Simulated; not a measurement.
# Sb2K2Se4Pd5ZnF, PBE: a self-consistent calculation at fixed positions

Program: an electronic-structure code (development build), plane waves with its own PAW datasets. The cell is a stack of two films. It was generated, and needn't be a real material.

## Input

Lengths are in Å, energies in eV and positions fractional. Keys for the starting density, mixing and convergence are left out.

```yaml
crystal:
  lattice:
    - [4.116019, 0.15003, -0.118183]
    - [-1.228985, -3.853749, 0.047418]
    - [-0.683793, -0.100469, 21.865159]
  atoms:
    - { symbol: Sb, position: [0.787143, 0.129618, 0.306558] }
    - { symbol: Sb, position: [0.119017, 0.825766, 0.649856] }
    - { symbol: K, position: [0.12722, 0.832369, 0.135161] }
    - { symbol: K, position: [0.463531, 0.477868, 0.479333] }
    - { symbol: Se, position: [0.783253, 0.131831, 0.037757] }
    - { symbol: Se, position: [0.125028, 0.82679, 0.38156] }
    - { symbol: Se, position: [0.446883, 0.502784, 0.231533] }
    - { symbol: Se, position: [0.792988, 0.147246, 0.577119] }
    - { symbol: Pd, position: [0.860364, 0.928428, 0.803221] }
    - { symbol: Pd, position: [0.374387, 0.441708, 0.800869] }
    - { symbol: Pd, position: [0.889372, 0.960495, 0.951813] }
    - { symbol: Pd, position: [0.369735, 0.438659, 0.950136] }
    - { symbol: Pd, position: [0.866579, 0.432237, 0.876798] }
    - { symbol: Zn, position: [0.371805, 0.955389, 0.876612] }
    - { symbol: F, position: [0.871971, 0.440078, 0.740933] }
kpoints:
  mp_grid: { grid: [5, 5, 1], shift: [0.5, 0.5, 0.5] }
magnetization:
  spin_polarized: false
scf:
  occupations: { method: fermi_dirac }
  lower_state_search: "off"
hamiltonian:
  pseudopotentials: { kind: paw }
  xc: pbe
basis:
  ecutwfc: 420
```

## Result

- Free energy: -76911.2310 eV per cell, -5127.4154 eV per atom (its zero depends on the PAW datasets)
- Energy extrapolated to zero smearing: -76911.0838 eV per cell
- Valence electrons: 221
- k-points at the start of the run: 13
- Spin: not polarised

Electrons near each atom are the smooth valence density's integral over a sphere (radii in Å: Sb 1.40, K 1.40, Se 1.40, Pd 1.40, Zn 1.40, F 0.96). The spheres may overlap, only waves up to 11 Å⁻¹ are summed, and the values aren't ionic charges.

| Atom | Electrons |
|---|---|
| Sb 1 | 12.84 |
| Sb 2 | 12.80 |
| K 3 | 7.87 |
| K 4 | 7.86 |
| Se 5 | 15.25 |
| Se 6 | 15.00 |
| Se 7 | 14.95 |
| Se 8 | 14.96 |
| Pd 9 | 17.59 |
| Pd 10 | 17.56 |
| Pd 11 | 17.99 |
| Pd 12 | 17.61 |
| Pd 13 | 17.77 |
| Zn 14 | 11.92 |
| F 15 | 6.63 |

Long-wave Fourier components of the smooth valence density, as its integral over the cell times exp(-iG·r), in electrons:

| h k l | d, Å | Re | Im |
|---|---|---|---|
| 0 0 1 | 21.836 | 41.1 | 39.8 |
| 0 0 2 | 10.918 | -4.77 | 50.9 |
| 0 0 3 | 7.279 | -1.20 | 32.1 |
| 0 0 4 | 5.459 | -8.42 | -13.6 |
| 0 0 5 | 4.367 | 23.9 | 2.22 |
| 1 0 0 | 3.871 | 18.3 | 15.7 |
| 1 0 -1 | 3.848 | 5.45 | -5.72 |
| 0 1 0 | 3.806 | 9.28 | -7.67 |
| 1 0 1 | 3.777 | -10.3 | 21.0 |
| 0 1 1 | 3.753 | 0.47 | -12.5 |
| 0 1 -1 | 3.746 | -6.39 | -7.33 |
| 1 0 -2 | 3.713 | 0.43 | 10.4 |
| 0 0 6 | 3.639 | -6.77 | 14.8 |
| 0 1 2 | 3.600 | 16.4 | -19.2 |

This state isn't known to be the ground state.
